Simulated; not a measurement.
# Er2Cs2Se6Zn2, PBE: a self-consistent calculation at fixed positions

Program: an electronic-structure code (development build), plane waves with its own PAW datasets. The cell matches entry 4317674 of the Crystallography Open Database, at 1.003 times its volume per atom.

## Input

Lengths are in Å, energies in eV and positions fractional. Keys for the starting density, mixing and convergence are left out.

```yaml
crystal:
  lattice:
    - [4.121296, 0.0, 0.0]
    - [2.060648, -7.917021, 0.0]
    - [0.0, 0.0, -10.869786]
  atoms:
    - { symbol: Er, position: [0.0, 0.0, 0.0] }
    - { symbol: Er, position: [0.0, 0.0, 0.5] }
    - { symbol: Cs, position: [0.74114, 0.51772, 0.75] }
    - { symbol: Cs, position: [0.25886, 0.48228, 0.25] }
    - { symbol: Se, position: [0.38191, 0.23618, 0.94343] }
    - { symbol: Se, position: [0.61809, 0.76382, 0.44343] }
    - { symbol: Se, position: [0.61809, 0.76382, 0.05657] }
    - { symbol: Se, position: [0.38191, 0.23618, 0.55657] }
    - { symbol: Se, position: [0.05438, 0.89124, 0.75] }
    - { symbol: Se, position: [0.94562, 0.10876, 0.25] }
    - { symbol: Zn, position: [0.4595, 0.081, 0.75] }
    - { symbol: Zn, position: [0.5405, 0.919, 0.25] }
kpoints:
  mp_grid: { grid: [5, 3, 2], shift: [0.0, 0.5, 0.0] }
magnetization:
  spin_polarized: false
scf:
  occupations: { method: fermi_dirac }
  lower_state_search: "off"
hamiltonian:
  pseudopotentials: { kind: paw }
  xc: pbe
basis:
  ecutwfc: 420
```

## Result

- Free energy: -74981.9444 eV per cell, -6248.4954 eV per atom (its zero depends on the PAW datasets)
- Energy extrapolated to zero smearing: -74981.3534 eV per cell
- Valence electrons: 182
- k-points at the start of the run: 16
- Spin: not polarised

Electrons near each atom are the smooth valence density's integral over a sphere (radii in Å: Er 1.40, Cs 1.40, Se 1.40, Zn 1.40). The spheres may overlap, only waves up to 11 Å⁻¹ are summed, and the values aren't ionic charges.

| Atom | Electrons |
|---|---|
| Er 1 | 19.94 |
| Er 2 | 19.94 |
| Cs 3 | 6.68 |
| Cs 4 | 6.68 |
| Se 5 | 15.07 |
| Se 6 | 15.07 |
| Se 7 | 15.07 |
| Se 8 | 15.07 |
| Se 9 | 15.11 |
| Se 10 | 15.11 |
| Zn 11 | 11.35 |
| Zn 12 | 11.35 |

Long-wave Fourier components of the smooth valence density, as its integral over the cell times exp(-iG·r), in electrons:

| h k l | d, Å | Re | Im |
|---|---|---|---|
| 0 1 0 | 7.917 | 74.1 | 0.00 |
| 0 1 1 | 6.399 | 11.0 | 0.00 |
| 0 1 -1 | 6.399 | -11.0 | 0.00 |
| 0 0 2 | 5.435 | 19.0 | 0.00 |
| 0 1 2 | 4.481 | 11.3 | 0.00 |
| 0 1 -2 | 4.481 | 11.3 | 0.00 |
| 1 0 0 | 3.988 | 1.13 | 0.00 |
| 1 1 0 | 3.988 | 1.13 | 0.00 |
| 0 2 0 | 3.958 | 7.65 | 0.00 |
| 1 0 1 | 3.744 | 16.1 | 0.00 |
| 1 0 -1 | 3.744 | -16.1 | 0.00 |
| 1 1 1 | 3.744 | -16.1 | 0.00 |
| 1 1 -1 | 3.744 | 16.1 | 0.00 |
| 0 2 1 | 3.720 | -3.52 | 0.00 |

This state isn't known to be the ground state.
